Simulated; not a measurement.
# PBO4, r2SCAN: a self-consistent calculation at fixed positions

Program: an electronic-structure code (development build), plane waves with its own PAW datasets. The cell is strained, with displaced atoms. It was generated, and needn't be a real material.

## Input

Lengths are in Å, energies in eV and positions fractional. Keys for the starting density, mixing and convergence are left out.

```yaml
crystal:
  lattice:
    - [0.012381, 4.187038, -0.085976]
    - [4.353808, 0.012381, -0.007207]
    - [2.188618, 2.1656, -3.297874]
  atoms:
    - { symbol: P, position: [0.995675, 0.990052, 0.009383] }
    - { symbol: B, position: [0.743131, 0.252582, 0.511656] }
    - { symbol: O, position: [0.389756, 0.267503, 0.733918] }
    - { symbol: O, position: [0.733287, 0.12985, 0.258965] }
    - { symbol: O, position: [0.860026, 0.981151, 0.749565] }
    - { symbol: O, position: [0.008663, 0.609793, 0.258119] }
kpoints:
  mp_grid: { grid: [5, 5, 6], shift: [0.5, 0.5, 0.0] }
magnetization:
  spin_polarized: false
scf:
  occupations: { method: gaussian, width: 0.0587 }
  lower_state_search: "off"
hamiltonian:
  pseudopotentials: { kind: paw }
  xc: r2scan
basis:
  ecutwfc: 500
```

## Result

- Free energy: -3194.0913 eV per cell, -532.3486 eV per atom (its zero depends on the PAW datasets)
- Energy extrapolated to zero smearing: -3194.0913 eV per cell
- Valence electrons: 32
- k-points at the start of the run: 76
- Spin: not polarised

Electrons near each atom are the smooth valence density's integral over a sphere (radii in Å: P 1.39, B 1.15, O 0.95). The spheres may overlap, only waves up to 11 Å⁻¹ are summed, and the values aren't ionic charges.

| Atom | Electrons |
|---|---|
| P 1 | 10.21 |
| B 2 | 5.75 |
| O 3 | 6.22 |
| O 4 | 6.10 |
| O 5 | 6.08 |
| O 6 | 6.15 |

Long-wave Fourier components of the smooth valence density, as its integral over the cell times exp(-iG·r), in electrons:

| h k l | d, Å | Re | Im |
|---|---|---|---|
| 0 1 1 | 3.622 | 6.08 | 6.75 |
| 0 1 0 | 3.612 | 5.98 | -6.08 |
| 1 0 1 | 3.585 | 6.10 | -6.44 |
| 1 0 0 | 3.455 | 5.54 | 6.60 |
| 0 0 1 | 3.249 | -0.48 | -0.01 |
| 1 1 1 | 3.026 | -0.43 | -0.31 |
| 1 -1 0 | 3.008 | -0.32 | -0.09 |
| 1 1 2 | 2.250 | 1.62 | -10.8 |
| 1 -1 1 | 2.238 | 1.32 | 11.0 |
| 1 1 0 | 2.180 | 0.77 | 10.9 |
| 1 -1 -1 | 2.178 | 1.08 | -10.2 |
| 0 2 1 | 2.177 | -6.88 | -0.23 |
| 2 0 1 | 2.092 | -6.48 | -0.34 |
| 1 0 2 | 1.956 | -2.70 | -2.16 |

This state isn't known to be the ground state.
